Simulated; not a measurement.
# Br8Be4, r2SCAN: a self-consistent calculation at fixed positions

Program: an electronic-structure code (development build), plane waves with its own PAW datasets. The cell is a slab in vacuum. It was generated, and needn't be a real material.

## Input

Lengths are in Å, energies in eV and positions fractional. Keys for the starting density, mixing and convergence are left out.

```yaml
crystal:
  lattice:
    - [6.575129, 0.0, 0.0]
    - [-1.798205, -6.318114, 0.0]
    - [0.0, 0.0, 24.78487724]
  atoms:
    - { symbol: Br, position: [0.097497, 0.876577, 0.41239881] }
    - { symbol: Br, position: [0.610334, 0.367148, 0.57336718] }
    - { symbol: Br, position: [0.655119, 0.88584, 0.34295106] }
    - { symbol: Br, position: [0.160337, 0.392912, 0.5037583] }
    - { symbol: Br, position: [0.631458, 0.855645, 0.49475992] }
    - { symbol: Br, position: [0.125545, 0.362222, 0.65171696] }
    - { symbol: Br, position: [0.649854, 0.414828, 0.42445306] }
    - { symbol: Br, position: [0.151867, 0.921796, 0.58446597] }
    - { symbol: Be, position: [0.767804, 0.769593, 0.41952756] }
    - { symbol: Be, position: [0.258504, 0.264278, 0.57835342] }
    - { symbol: Be, position: [0.507021, 0.505505, 0.49821579] }
    - { symbol: Be, position: [0.006809, 0.009804, 0.65704894] }
kpoints:
  mp_grid: { grid: [3, 3, 1], shift: [0.5, 0.0, 0.0] }
magnetization:
  spin_polarized: false
scf:
  occupations: { method: cold, width: 0.0404 }
  lower_state_search: "off"
hamiltonian:
  pseudopotentials: { kind: paw }
  xc: r2scan
efield:
  axis: 3
  dipole_correction: true
basis:
  ecutwfc: 500
```

## Result

- Free energy: -22724.6002 eV per cell, -1893.7167 eV per atom (its zero depends on the PAW datasets)
- Energy extrapolated to zero smearing: -22724.5978 eV per cell
- Valence electrons: 64
- k-points at the start of the run: 5
- Spin: not polarised

Electrons near each atom are the smooth valence density's integral over a sphere (radii in Å: Br 1.40, Be 1.31). The spheres may overlap, only waves up to 11 Å⁻¹ are summed, and the values aren't ionic charges.

| Atom | Electrons |
|---|---|
| Br 1 | 6.07 |
| Br 2 | 6.17 |
| Br 3 | 5.98 |
| Br 4 | 6.16 |
| Br 5 | 6.19 |
| Br 6 | 6.15 |
| Br 7 | 6.16 |
| Br 8 | 6.15 |
| Be 9 | 2.14 |
| Be 10 | 2.15 |
| Be 11 | 2.04 |
| Be 12 | 1.48 |

Long-wave Fourier components of the smooth valence density, as its integral over the cell times exp(-iG·r), in electrons:

| h k l | d, Å | Re | Im |
|---|---|---|---|
| 0 0 1 | 24.785 | -52.3 | 1.00 |
| 0 0 2 | 12.392 | 25.7 | -1.20 |
| 0 0 3 | 8.262 | -2.07 | 0.57 |
| 1 0 0 | 6.324 | 0.17 | 0.43 |
| 0 1 0 | 6.318 | -0.03 | -0.12 |
| 0 0 4 | 6.196 | -7.49 | 0.27 |
| 1 0 1 | 6.128 | 10.8 | 5.56 |
| 1 0 -1 | 6.128 | -8.90 | -6.07 |
| 0 1 1 | 6.122 | 10.8 | -4.84 |
| 0 1 -1 | 6.122 | -8.26 | 5.10 |
| 1 0 2 | 5.633 | -15.7 | -5.62 |
| 1 0 -2 | 5.633 | 8.92 | 5.79 |
| 0 1 2 | 5.629 | -15.8 | 5.00 |
| 0 1 -2 | 5.629 | 8.22 | -5.24 |

This state isn't known to be the ground state.
